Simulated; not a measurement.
# O2Si2Cs6, a composed functional: a self-consistent calculation at fixed positions

Program: an electronic-structure code (development build), plane waves with its own PAW datasets. The cell is a known structure type with other elements put in, at an estimated volume. It was generated, and needn't be a real material.

## Input

Lengths are in Å, energies in eV and positions fractional. Keys for the starting density, mixing and convergence are left out.

```yaml
crystal:
  lattice:
    - [7.714009, 0.0, 0.0]
    - [-3.857005, 6.680529, 0.0]
    - [0.0, 0.0, 6.955416]
  atoms:
    - { symbol: O, position: [0.6667, 0.3333, 0.25] }
    - { symbol: O, position: [0.3334, 0.6667, 0.75] }
    - { symbol: Si, position: [0.0, 0.0, 0.0] }
    - { symbol: Si, position: [0.0, 0.0, 0.5] }
    - { symbol: Cs, position: [0.1598, 0.3196, 0.25] }
    - { symbol: Cs, position: [0.8402, 0.1598, 0.75] }
    - { symbol: Cs, position: [0.6804, 0.8402, 0.25] }
    - { symbol: Cs, position: [0.8402, 0.6804, 0.75] }
    - { symbol: Cs, position: [0.1598, 0.8402, 0.25] }
    - { symbol: Cs, position: [0.3196, 0.1598, 0.75] }
kpoints:
  mp_grid: { grid: [2, 2, 2], shift: [0, 0, 0] }
magnetization:
  spin_polarized: false
scf:
  occupations: { method: cold, width: 0.2663 }
hamiltonian:
  pseudopotentials: { kind: paw }
  xc:
    exchange: pbe
    correlation: pbe
    exx: { coeff: 0.21, omega: 0.267 }
basis:
  ecutwfc: 420
```

## Result

The hybrid ran on the mesh above. Its free energy and density were then corrected to a 3×3×3 mesh, by adding the change that a PBE run showed between the two meshes.

- Free energy: -36435.6919 eV per cell, -3643.5692 eV per atom (its zero depends on the PAW datasets)
- Valence electrons: 74
- k-points at the start of the run: 6
- Spin: not polarised

Electrons near each atom are the smooth valence density's integral over a sphere (radii in Å: O 0.95, Si 1.40, Cs 1.40). The spheres may overlap, only waves up to 11 Å⁻¹ are summed, and the values aren't ionic charges.

| Atom | Electrons |
|---|---|
| O 1 | 5.32 |
| O 2 | 5.32 |
| Si 3 | 3.55 |
| Si 4 | 3.55 |
| Cs 5 | 6.80 |
| Cs 6 | 6.80 |
| Cs 7 | 6.80 |
| Cs 8 | 6.80 |
| Cs 9 | 6.80 |
| Cs 10 | 6.80 |

Long-wave Fourier components of the smooth valence density, as its integral over the cell times exp(-iG·r), in electrons:

| h k l | d, Å | Re | Im |
|---|---|---|---|
| 0 1 0 | 6.681 | 9.43 | 0.00 |
| 1 0 0 | 6.681 | 9.42 | 0.00 |
| 1 -1 0 | 6.681 | 9.42 | 0.00 |
| 0 1 1 | 4.818 | -1.20 | 0.00 |
| 0 1 -1 | 4.818 | 1.20 | 0.00 |
| 1 0 1 | 4.818 | 1.20 | 0.00 |
| 1 0 -1 | 4.818 | -1.20 | 0.00 |
| 1 -1 1 | 4.818 | -1.20 | 0.00 |
| 1 -1 -1 | 4.818 | 1.20 | 0.00 |
| 1 1 0 | 3.857 | 5.94 | 0.00 |
| 1 -2 0 | 3.857 | 5.94 | 0.00 |
| 2 -1 0 | 3.857 | 5.94 | -0.01 |
| 0 0 2 | 3.478 | -29.9 | 0.00 |
| 0 2 0 | 3.340 | -12.6 | 0.00 |

This state isn't known to be the ground state.
